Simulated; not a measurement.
# K2LiAlF6, r2SCAN: a self-consistent calculation at fixed positions

Program: an electronic-structure code (development build), plane waves with its own PAW datasets. The cell is strained, with displaced atoms. It was generated, and needn't be a real material.

## Input

Lengths are in Å, energies in eV and positions fractional. Keys for the starting density, mixing and convergence are left out.

```yaml
crystal:
  lattice:
    - [-0.014494, 4.065298, 4.017895]
    - [3.945832, 0.033194, 3.970207]
    - [3.976635, 4.048412, 0.002392]
  atoms:
    - { symbol: K, position: [0.259102, 0.252427, 0.253844] }
    - { symbol: K, position: [0.751265, 0.753577, 0.746012] }
    - { symbol: Li, position: [0.501085, 0.5104, 0.496565] }
    - { symbol: Al, position: [0.00042, 0.008744, 0.992677] }
    - { symbol: F, position: [0.762558, 0.233316, 0.233373] }
    - { symbol: F, position: [0.230759, 0.772933, 0.234904] }
    - { symbol: F, position: [0.234687, 0.781282, 0.763835] }
    - { symbol: F, position: [0.76785, 0.240063, 0.761872] }
    - { symbol: F, position: [0.238389, 0.222203, 0.771719] }
    - { symbol: F, position: [0.770837, 0.763272, 0.232551] }
kpoints:
  mp_grid: { grid: [4, 4, 4], shift: [0.5, 0.0, 0.5] }
magnetization:
  spin_polarized: false
scf:
  occupations: { method: fermi_dirac }
  lower_state_search: "off"
hamiltonian:
  pseudopotentials: { kind: paw }
  xc: r2scan
basis:
  ecutwfc: 500
```

## Result

- Free energy: -8706.3687 eV per cell, -870.6369 eV per atom (its zero depends on the PAW datasets)
- Energy extrapolated to zero smearing: -8706.3687 eV per cell
- Valence electrons: 66
- k-points at the start of the run: 32
- Spin: not polarised

Electrons near each atom are the smooth valence density's integral over a sphere (radii in Å: K 1.40, Li 1.40, Al 1.40, F 0.96). The spheres may overlap, only waves up to 11 Å⁻¹ are summed, and the values aren't ionic charges.

| Atom | Electrons |
|---|---|
| K 1 | 7.85 |
| K 2 | 7.85 |
| Li 3 | 2.86 |
| Al 4 | 4.02 |
| F 5 | 6.78 |
| F 6 | 6.77 |
| F 7 | 6.79 |
| F 8 | 6.78 |
| F 9 | 6.79 |
| F 10 | 6.77 |

Long-wave Fourier components of the smooth valence density, as its integral over the cell times exp(-iG·r), in electrons:

| h k l | d, Å | Re | Im |
|---|---|---|---|
| 1 0 0 | 4.649 | 2.63 | 0.00 |
| 1 1 1 | 4.627 | 4.32 | -0.03 |
| 0 0 1 | 4.624 | 2.58 | -0.01 |
| 0 1 0 | 4.576 | 3.96 | 0.03 |
| 1 0 1 | 4.040 | 3.18 | -0.01 |
| 1 1 0 | 3.992 | 3.24 | -0.69 |
| 0 1 1 | 3.968 | 3.32 | 0.60 |
| 2 1 1 | 2.858 | 1.31 | -0.63 |
| 1 1 2 | 2.837 | 1.36 | -0.25 |
| 1 0 -1 | 2.831 | 1.29 | -0.30 |
| 1 -1 0 | 2.825 | 1.40 | -1.86 |
| 0 1 -1 | 2.822 | 1.36 | -1.05 |
| 1 2 1 | 2.799 | 1.58 | -1.36 |
| 2 1 2 | 2.438 | -2.73 | 0.11 |

This state isn't known to be the ground state.
